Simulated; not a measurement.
# RhGa6Pt, HSE06: a self-consistent calculation at fixed positions

Program: an electronic-structure code (development build), plane waves with its own PAW datasets. The cell is a known structure type with other elements put in, then strained and with its atoms displaced. It was generated, and needn't be a real material.

## Input

Lengths are in Å, energies in eV and positions fractional. Keys for the starting density, mixing and convergence are left out.

```yaml
crystal:
  lattice:
    - [5.832629, -0.056583, -0.034408]
    - [-2.965317, 5.014503, -0.032651]
    - [-2.964475, 1.637115, 5.340071]
  atoms:
    - { symbol: Rh, position: [0.498847, 0.491186, 0.509131] }
    - { symbol: Ga, position: [0.226139, 0.117059, 0.744999] }
    - { symbol: Ga, position: [0.884164, 0.366517, 0.752385] }
    - { symbol: Ga, position: [0.621065, 0.750848, 0.753274] }
    - { symbol: Ga, position: [0.763465, 0.884867, 0.243728] }
    - { symbol: Ga, position: [0.122721, 0.620257, 0.255936] }
    - { symbol: Ga, position: [0.371063, 0.232888, 0.254137] }
    - { symbol: Pt, position: [0.993626, 0.993945, 0.002291] }
kpoints:
  mp_grid: { grid: [2, 2, 2], shift: [0, 0, 0] }
magnetization:
  spin_polarized: false
scf:
  occupations: { method: cold, width: 0.033 }
hamiltonian:
  pseudopotentials: { kind: paw }
  xc: hse06
basis:
  ecutwfc: 420
```

## Result

The hybrid ran on the mesh above. Its free energy and density were then corrected to a 4×4×4 mesh, by adding the change that a PBE run showed between the two meshes.

- Free energy: -41629.7198 eV per cell, -5203.7150 eV per atom (its zero depends on the PAW datasets)
- Valence electrons: 113
- k-points at the start of the run: 8
- Spin: not polarised

Electrons near each atom are the smooth valence density's integral over a sphere (radii in Å: Rh 1.40, Ga 1.40, Pt 1.40). The spheres may overlap, only waves up to 11 Å⁻¹ are summed, and the values aren't ionic charges.

| Atom | Electrons |
|---|---|
| Rh 1 | 16.99 |
| Ga 2 | 12.33 |
| Ga 3 | 12.33 |
| Ga 4 | 12.45 |
| Ga 5 | 12.35 |
| Ga 6 | 12.27 |
| Ga 7 | 12.38 |
| Pt 8 | 18.14 |

Long-wave Fourier components of the smooth valence density, as its integral over the cell times exp(-iG·r), in electrons:

| h k l | d, Å | Re | Im |
|---|---|---|---|
| 0 0 1 | 5.338 | 0.35 | 0.64 |
| 1 -1 -1 | 4.840 | 3.64 | -0.04 |
| 0 1 0 | 4.787 | 2.78 | -0.90 |
| 1 0 0 | 4.737 | 3.58 | -0.15 |
| 1 -1 0 | 4.287 | 36.4 | 0.94 |
| 1 0 -1 | 4.275 | 35.8 | 2.49 |
| 0 1 1 | 4.194 | 35.6 | 0.36 |
| 0 1 -1 | 3.153 | 15.7 | 2.87 |
| 1 -1 -2 | 3.144 | 14.7 | 1.11 |
| 1 0 1 | 3.092 | 14.9 | 1.57 |
| 2 -1 -1 | 2.916 | -5.80 | 0.93 |
| 1 -2 -1 | 2.912 | -3.24 | 0.95 |
| 1 1 0 | 2.863 | -2.96 | 0.21 |
| 1 0 -2 | 2.721 | -2.78 | 0.03 |

This state isn't known to be the ground state.
